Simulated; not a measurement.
# Pd2CeGa3, PBE: a self-consistent calculation at fixed positions

Program: an electronic-structure code (development build), plane waves with its own PAW datasets. The cell matches entry 1527129 of the Crystallography Open Database, at 0.997 times its volume per atom.

## Input

Lengths are in Å, energies in eV and positions fractional. Keys for the starting density, mixing and convergence are left out.

```yaml
crystal:
  lattice:
    - [5.390496, 0.0, 0.0]
    - [-2.695248, 4.668311, 0.0]
    - [0.0, 0.0, 4.249068]
  atoms:
    - { symbol: Pd, position: [0.3333, 0.6667, 0.0] }
    - { symbol: Pd, position: [0.6666, 0.3333, 0.0] }
    - { symbol: Ce, position: [0.0, 0.0, 0.0] }
    - { symbol: Ga, position: [0.5, 0.0, 0.5] }
    - { symbol: Ga, position: [0.5, 0.5, 0.5] }
    - { symbol: Ga, position: [0.0, 0.5, 0.5] }
kpoints:
  mp_grid: { grid: [4, 4, 4], shift: [0.0, 0.0, 0.5] }
magnetization:
  spin_polarized: false
scf:
  occupations: { method: fermi_dirac }
  lower_state_search: "off"
hamiltonian:
  pseudopotentials: { kind: paw }
  xc: pbe
basis:
  ecutwfc: 420
```

## Result

- Free energy: -31874.7096 eV per cell, -5312.4516 eV per atom (its zero depends on the PAW datasets)
- Energy extrapolated to zero smearing: -31874.6009 eV per cell
- Valence electrons: 87
- k-points at the start of the run: 14
- Spin: not polarised

Electrons near each atom are the smooth valence density's integral over a sphere (radii in Å: Pd 1.40, Ce 1.40, Ga 1.40). The spheres may overlap, only waves up to 11 Å⁻¹ are summed, and the values aren't ionic charges.

| Atom | Electrons |
|---|---|
| Pd 1 | 17.48 |
| Pd 2 | 17.48 |
| Ce 3 | 9.20 |
| Ga 4 | 12.23 |
| Ga 5 | 12.23 |
| Ga 6 | 12.23 |

Long-wave Fourier components of the smooth valence density, as its integral over the cell times exp(-iG·r), in electrons:

| h k l | d, Å | Re | Im |
|---|---|---|---|
| 0 1 0 | 4.668 | -18.0 | 0.00 |
| 1 0 0 | 4.668 | -18.1 | 0.00 |
| 1 -1 0 | 4.668 | -18.1 | 0.00 |
| 0 0 1 | 4.249 | 4.04 | 0.00 |
| 0 1 1 | 3.142 | 2.10 | 0.00 |
| 0 1 -1 | 3.142 | 2.10 | 0.00 |
| 1 0 1 | 3.142 | 2.09 | 0.00 |
| 1 0 -1 | 3.142 | 2.09 | 0.00 |
| 1 -1 1 | 3.142 | 2.09 | 0.00 |
| 1 -1 -1 | 3.142 | 2.09 | 0.00 |
| 1 1 0 | 2.695 | 16.3 | 0.01 |
| 1 -2 0 | 2.695 | 16.3 | 0.01 |
| 2 -1 0 | 2.695 | 16.3 | 0.01 |
| 0 2 0 | 2.334 | 16.7 | 0.00 |

This state isn't known to be the ground state.
